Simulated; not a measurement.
# Ca2Sn2Si2O10, a composed functional: a self-consistent calculation at fixed positions

Program: an electronic-structure code (development build), plane waves with its own PAW datasets. The cell is a slab in vacuum. It was generated, and needn't be a real material.

## Input

Lengths are in Å, energies in eV and positions fractional. Keys for the starting density, mixing and convergence are left out.

```yaml
crystal:
  lattice:
    - [5.585482, 0.0, 0.0]
    - [-1.55401, -5.317571, 0.0]
    - [0.0, 0.0, 22.74840257]
  atoms:
    - { symbol: Ca, position: [0.369078, 0.076894, 0.51830743] }
    - { symbol: Ca, position: [0.83385, 0.165238, 0.37541084] }
    - { symbol: Sn, position: [0.616793, 0.632643, 0.4521959] }
    - { symbol: Sn, position: [0.842806, 0.857133, 0.59290546] }
    - { symbol: Si, position: [0.178224, 0.836307, 0.37365261] }
    - { symbol: Si, position: [0.078448, 0.455778, 0.5188935] }
    - { symbol: O, position: [0.612044, 0.40313, 0.3761633] }
    - { symbol: O, position: [0.647755, 0.812561, 0.51703594] }
    - { symbol: O, position: [0.644794, 0.505003, 0.62628613] }
    - { symbol: O, position: [0.003884, 0.851986, 0.42673967] }
    - { symbol: O, position: [0.080341, 0.202722, 0.56477299] }
    - { symbol: O, position: [0.253273, 0.400494, 0.4770048] }
    - { symbol: O, position: [0.802179, 0.366793, 0.48869569] }
    - { symbol: O, position: [0.129993, 0.705182, 0.5536988] }
    - { symbol: O, position: [0.458458, 0.903261, 0.41104972] }
    - { symbol: O, position: [0.599954, 0.027616, 0.62634739] }
kpoints:
  mp_grid: { grid: [4, 4, 1], shift: [0.5, 0.0, 0.0] }
magnetization:
  spin_polarized: false
scf:
  occupations: { method: fermi_dirac }
  lower_state_search: "off"
hamiltonian:
  pseudopotentials: { kind: paw }
  xc: { exchange: { rpw86: 0.23, b88: 0.77 }, correlation: lyp }
efield:
  axis: 3
  dipole_correction: true
basis:
  ecutwfc: 420
```

## Result

- Free energy: -22734.5431 eV per cell, -1420.9089 eV per atom (its zero depends on the PAW datasets)
- Energy extrapolated to zero smearing: -22734.4046 eV per cell
- Valence electrons: 116
- k-points at the start of the run: 8
- Spin: not polarised

Electrons near each atom are the smooth valence density's integral over a sphere (radii in Å: Ca 1.40, Sn 1.40, Si 1.40, O 0.95). The spheres may overlap, only waves up to 11 Å⁻¹ are summed, and the values aren't ionic charges.

| Atom | Electrons |
|---|---|
| Ca 1 | 8.62 |
| Ca 2 | 8.62 |
| Sn 3 | 12.88 |
| Sn 4 | 12.46 |
| Si 5 | 4.91 |
| Si 6 | 8.07 |
| O 7 | 5.59 |
| O 8 | 5.91 |
| O 9 | 5.30 |
| O 10 | 5.85 |
| O 11 | 5.78 |
| O 12 | 6.02 |
| O 13 | 5.83 |
| O 14 | 5.90 |
| O 15 | 5.78 |
| O 16 | 5.38 |

Long-wave Fourier components of the smooth valence density, as its integral over the cell times exp(-iG·r), in electrons:

| h k l | d, Å | Re | Im |
|---|---|---|---|
| 0 0 1 | 22.748 | -100 | -2.31 |
| 0 0 2 | 11.374 | 60.8 | 2.73 |
| 0 0 3 | 7.583 | -17.8 | -1.16 |
| 0 0 4 | 5.687 | -10.5 | -0.76 |
| 1 0 0 | 5.361 | -5.51 | 21.5 |
| 0 1 0 | 5.318 | 6.33 | 9.44 |
| 1 0 1 | 5.218 | 3.14 | -13.3 |
| 1 0 -1 | 5.218 | 5.38 | -18.1 |
| 0 1 1 | 5.178 | -8.19 | -5.78 |
| 0 1 -1 | 5.178 | -0.47 | -12.6 |
| 1 0 2 | 4.849 | -0.89 | -4.58 |
| 1 0 -2 | 4.849 | -2.22 | 8.02 |
| 0 1 2 | 4.817 | 4.05 | 1.47 |
| 0 1 -2 | 4.817 | -5.58 | 14.5 |

This state isn't known to be the ground state.
